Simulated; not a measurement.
# HfCo2Sn, PBE: a self-consistent calculation at fixed positions

Program: an electronic-structure code (development build), plane waves with its own PAW datasets. The cell is disordered. It was generated, and needn't be a real material.

## Input

Lengths are in Å, energies in eV and positions fractional. Keys for the starting density, mixing and convergence are left out.

```yaml
crystal:
  lattice:
    - [3.558318, 0.739384, -0.14815]
    - [0.79664, 3.901115, 0.437218]
    - [-0.167264, -0.470443, 4.601492]
  atoms:
    - { symbol: Hf, position: [0.724055, 0.63585, 0.44596] }
    - { symbol: Co, position: [0.672934, 0.826811, 0.935591] }
    - { symbol: Co, position: [0.360036, 0.439107, 0.818276] }
    - { symbol: Sn, position: [0.04895, 0.147073, 0.089257] }
kpoints:
  mp_grid: { grid: [5, 5, 4], shift: [0.0, 0.5, 0.5] }
magnetization:
  spin_polarized: false
scf:
  occupations: { method: fermi_dirac }
  lower_state_search: "off"
hamiltonian:
  pseudopotentials: { kind: paw }
  xc: pbe
basis:
  ecutwfc: 420
```

## Result

- Free energy: -31995.2961 eV per cell, -7998.8240 eV per atom (its zero depends on the PAW datasets)
- Energy extrapolated to zero smearing: -31995.2146 eV per cell
- Valence electrons: 74
- k-points at the start of the run: 50
- Spin: not polarised

Electrons near each atom are the smooth valence density's integral over a sphere (radii in Å: Hf 1.40, Co 1.39, Sn 1.40). The spheres may overlap, only waves up to 11 Å⁻¹ are summed, and the values aren't ionic charges.

| Atom | Electrons |
|---|---|
| Hf 1 | 24.26 |
| Co 2 | 17.69 |
| Co 3 | 17.22 |
| Sn 4 | 13.00 |

Long-wave Fourier components of the smooth valence density, as the integral over the cell of the density times exp(-iG·r), in electrons:

| h k l | d, Å | Re | Im |
|---|---|---|---|
| 0 0 1 | 4.603 | 8.74 | 6.48 |
| 0 1 0 | 3.688 | -13.5 | 14.2 |
| 1 0 0 | 3.333 | -9.19 | 17.1 |
| 1 1 0 | 3.162 | -17.7 | -9.59 |
| 0 1 1 | 2.941 | 16.0 | -16.4 |
| 1 0 -1 | 2.846 | -8.30 | 0.99 |
| 0 1 -1 | 2.819 | 14.0 | -2.02 |
| 1 1 -1 | 2.686 | 20.4 | 9.73 |
| 1 0 1 | 2.574 | 8.08 | -22.0 |
| 1 1 1 | 2.533 | -15.3 | 10.8 |
| 0 0 2 | 2.301 | 14.0 | 18.9 |
| 1 -1 0 | 2.099 | 29.9 | 9.39 |
| 1 0 -2 | 1.995 | 10.9 | 32.6 |
| 0 1 2 | 1.992 | -8.71 | 2.14 |

This state isn't known to be the ground state. Spin polarisation was switched off, and a magnetic state may lie much lower.
